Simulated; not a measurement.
# Pt2Br, PBE: a self-consistent calculation at fixed positions

Program: an electronic-structure code (development build), plane waves with its own PAW datasets. The cell is a known structure type with other elements put in, at an estimated volume. It was generated, and needn't be a real material.

## Input

Lengths are in Å, energies in eV and positions fractional. Keys for the starting density, mixing and convergence are left out.

```yaml
crystal:
  lattice:
    - [0.0, 4.22941, 0.0]
    - [4.22941, 0.0, 0.0]
    - [2.114705, 2.114705, -4.9274]
  atoms:
    - { symbol: Pt, position: [0.75, 0.25, 0.5] }
    - { symbol: Pt, position: [0.25, 0.75, 0.5] }
    - { symbol: Br, position: [0.0, 0.0, 0.0] }
kpoints:
  mp_grid: { grid: [5, 5, 4], shift: [0.0, 0.0, 0.5] }
magnetization:
  spin_polarized: false
scf:
  occupations: { method: methfessel_paxton, width: 0.0146 }
  lower_state_search: "off"
hamiltonian:
  pseudopotentials: { kind: paw }
  xc: pbe
basis:
  ecutwfc: 420
```

## Result

- Free energy: -27825.4123 eV per cell, -9275.1374 eV per atom (its zero depends on the PAW datasets)
- Energy extrapolated to zero smearing: -27825.4123 eV per cell
- Valence electrons: 43
- k-points at the start of the run: 30
- Spin: not polarised

Electrons near each atom are the smooth valence density's integral over a sphere (radii in Å: Pt 1.40, Br 1.40). The spheres may overlap, only waves up to 11 Å⁻¹ are summed, and the values aren't ionic charges.

| Atom | Electrons |
|---|---|
| Pt 1 | 16.49 |
| Pt 2 | 16.49 |
| Br 3 | 5.78 |

Long-wave Fourier components of the smooth valence density, as its integral over the cell times exp(-iG·r), in electrons:

| h k l | d, Å | Re | Im |
|---|---|---|---|
| 0 0 1 | 4.927 | -24.4 | 0.00 |
| 0 1 0 | 3.887 | 3.99 | 0.00 |
| 0 1 1 | 3.887 | 4.00 | 0.00 |
| 1 0 0 | 3.887 | 3.99 | 0.00 |
| 1 0 1 | 3.887 | 4.00 | 0.00 |
| 1 1 1 | 2.991 | -18.8 | 0.00 |
| 1 -1 0 | 2.991 | -18.8 | 0.00 |
| 0 1 2 | 2.594 | 2.01 | 0.00 |
| 0 1 -1 | 2.594 | 2.01 | 0.00 |
| 1 0 2 | 2.594 | 2.01 | 0.00 |
| 1 0 -1 | 2.594 | 2.01 | 0.00 |
| 1 1 0 | 2.557 | 20.2 | 0.00 |
| 1 1 2 | 2.557 | 20.2 | 0.00 |
| 1 -1 1 | 2.557 | 20.2 | 0.00 |

This state isn't known to be the ground state.
